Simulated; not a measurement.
# Ag6O4Sr2, PBE: a self-consistent calculation at fixed positions

Program: an electronic-structure code (development build), plane waves with its own PAW datasets. The cell is a slab in vacuum. It was generated, and needn't be a real material.

## Input

Lengths are in Å, energies in eV and positions fractional. Keys for the starting density, mixing and convergence are left out.

```yaml
crystal:
  lattice:
    - [6.288067, 0.0, 0.0]
    - [-2.940665, -6.278867, 0.0]
    - [0.0, 0.0, 13.070158]
  atoms:
    - { symbol: Ag, position: [0.772297, 0.109874, 0.36867] }
    - { symbol: Ag, position: [0.259934, 0.080138, 0.377467] }
    - { symbol: Ag, position: [0.123318, 0.824308, 0.158568] }
    - { symbol: Ag, position: [0.627061, 0.839941, 0.155678] }
    - { symbol: O, position: [0.124764, 0.354015, 0.048579] }
    - { symbol: O, position: [0.108831, 0.267685, 0.268444] }
    - { symbol: O, position: [0.473668, 0.087329, 0.127918] }
    - { symbol: O, position: [0.738843, 0.563016, 0.193731] }
    - { symbol: Ag, position: [0.270973, 0.589088, 0.37143] }
    - { symbol: Ag, position: [0.772236, 0.605871, 0.370971] }
    - { symbol: Sr, position: [0.353862, 0.316012, 0.161965] }
    - { symbol: Sr, position: [0.866388, 0.32925, 0.157168] }
kpoints:
  mp_grid: { grid: [3, 3, 1], shift: [0.5, 0.5, 0.0] }
magnetization:
  spin_polarized: false
scf:
  occupations: { method: fermi_dirac, width: 0.0311 }
  lower_state_search: "off"
hamiltonian:
  pseudopotentials: { kind: paw }
  xc: pbe
basis:
  ecutwfc: 420
```

## Result

- Free energy: -54893.7376 eV per cell, -4574.4781 eV per atom (its zero depends on the PAW datasets)
- Energy extrapolated to zero smearing: -54893.7151 eV per cell
- Valence electrons: 158
- k-points at the start of the run: 5
- Spin: not polarised

Electrons near each atom are the smooth valence density's integral over a sphere (radii in Å: Ag 1.40, O 0.95, Sr 1.40). The spheres may overlap, only waves up to 11 Å⁻¹ are summed, and the values aren't ionic charges.

| Atom | Electrons |
|---|---|
| Ag 1 | 17.84 |
| Ag 2 | 17.82 |
| Ag 3 | 17.90 |
| Ag 4 | 17.86 |
| O 5 | 5.55 |
| O 6 | 5.64 |
| O 7 | 5.60 |
| O 8 | 5.58 |
| Ag 9 | 17.80 |
| Ag 10 | 17.82 |
| Sr 11 | 8.79 |
| Sr 12 | 8.56 |

Long-wave Fourier components of the smooth valence density, as its integral over the cell times exp(-iG·r), in electrons:

| h k l | d, Å | Re | Im |
|---|---|---|---|
| 0 0 1 | 13.070 | -9.49 | -118 |
| 0 0 2 | 6.535 | -28.3 | 11.0 |
| 0 1 0 | 6.279 | 5.46 | 4.56 |
| 1 0 0 | 5.694 | 4.54 | -3.34 |
| 0 1 1 | 5.660 | 9.24 | -1.70 |
| 0 1 -1 | 5.660 | -2.73 | 8.04 |
| 1 -1 0 | 5.549 | 0.58 | 1.92 |
| 1 0 1 | 5.221 | -1.01 | -3.96 |
| 1 0 -1 | 5.221 | -1.21 | 1.59 |
| 1 -1 1 | 5.108 | -3.07 | 0.55 |
| 1 -1 -1 | 5.108 | -2.07 | 2.91 |
| 0 1 2 | 4.528 | 9.20 | -13.7 |
| 0 1 -2 | 4.528 | -11.9 | 2.44 |
| 0 0 3 | 4.357 | -1.07 | -48.4 |

This state isn't known to be the ground state.
